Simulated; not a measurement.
# Y2Cr2O8, r2SCAN: a self-consistent calculation at fixed positions

Program: an electronic-structure code (development build), plane waves with its own PAW datasets. The cell is a known structure type with other elements put in, then strained and with its atoms displaced. It was generated, and needn't be a real material.

## Input

Lengths are in Å, energies in eV and positions fractional. Keys for the starting density, mixing and convergence are left out.

```yaml
crystal:
  lattice:
    - [-3.596931, 3.488818, 3.021641]
    - [3.606579, -3.603142, 3.163406]
    - [3.789815, 3.796026, -3.152374]
  atoms:
    - { symbol: "Y", position: [0.001087, 0.003996, 0.001716] }
    - { symbol: "Y", position: [0.748059, 0.251735, 0.494202] }
    - { symbol: Cr, position: [0.508686, 0.502476, 0.00862] }
    - { symbol: Cr, position: [0.254135, 0.746601, 0.497471] }
    - { symbol: O, position: [0.516749, 0.335733, 0.170045] }
    - { symbol: O, position: [0.09182, 0.421554, 0.330147] }
    - { symbol: O, position: [0.173403, 0.345121, 0.834625] }
    - { symbol: O, position: [0.081747, 0.76408, 0.674699] }
    - { symbol: O, position: [0.231651, 0.900164, 0.32224] }
    - { symbol: O, position: [0.668536, 0.492186, 0.833394] }
    - { symbol: O, position: [0.582459, 0.917913, 0.672407] }
    - { symbol: O, position: [0.65931, 0.829673, 0.166644] }
kpoints:
  mp_grid: { grid: [4, 4, 4], shift: [0.5, 0.0, 0.0] }
magnetization:
  spin_polarized: false
scf:
  occupations: { method: gaussian, width: 0.1588 }
  lower_state_search: "off"
hamiltonian:
  pseudopotentials: { kind: paw }
  xc: r2scan
basis:
  ecutwfc: 500
```

## Result

- Free energy: -19043.7603 eV per cell, -1586.9800 eV per atom (its zero depends on the PAW datasets)
- Energy extrapolated to zero smearing: -19043.6892 eV per cell
- Valence electrons: 98
- k-points at the start of the run: 32
- Spin: not polarised

Electrons near each atom are the smooth valence density's integral over a sphere (radii in Å: Y 1.40, Cr 1.40, O 0.95). The spheres may overlap, only waves up to 11 Å⁻¹ are summed, and the values aren't ionic charges.

| Atom | Electrons |
|---|---|
| Y 1 | 8.68 |
| Y 2 | 8.67 |
| Cr 3 | 17.75 |
| Cr 4 | 17.64 |
| O 5 | 5.86 |
| O 6 | 5.88 |
| O 7 | 5.85 |
| O 8 | 5.75 |
| O 9 | 5.82 |
| O 10 | 5.81 |
| O 11 | 5.91 |
| O 12 | 5.86 |

Long-wave Fourier components of the smooth valence density, as its integral over the cell times exp(-iG·r), in electrons:

| h k l | d, Å | Re | Im |
|---|---|---|---|
| 0 0 1 | 5.325 | 0.80 | -1.26 |
| 1 -1 0 | 5.052 | -0.42 | -0.53 |
| 0 1 -1 | 4.798 | -7.34 | -8.24 |
| 0 1 0 | 4.752 | -8.02 | 7.93 |
| 1 0 -1 | 4.731 | -7.19 | 7.46 |
| 1 0 0 | 4.628 | -7.45 | -6.58 |
| 1 -1 -1 | 3.694 | 42.0 | -0.78 |
| 1 -1 1 | 3.637 | 41.8 | -0.70 |
| 1 1 -1 | 3.091 | 0.00 | 0.41 |
| 0 1 -2 | 2.973 | -12.0 | 10.9 |
| 1 0 -2 | 2.972 | -12.3 | -11.9 |
| 0 1 1 | 2.941 | -11.0 | -10.5 |
| 1 0 1 | 2.896 | -11.3 | 12.1 |
| 1 -2 0 | 2.884 | -10.6 | 11.2 |

This state isn't known to be the ground state.
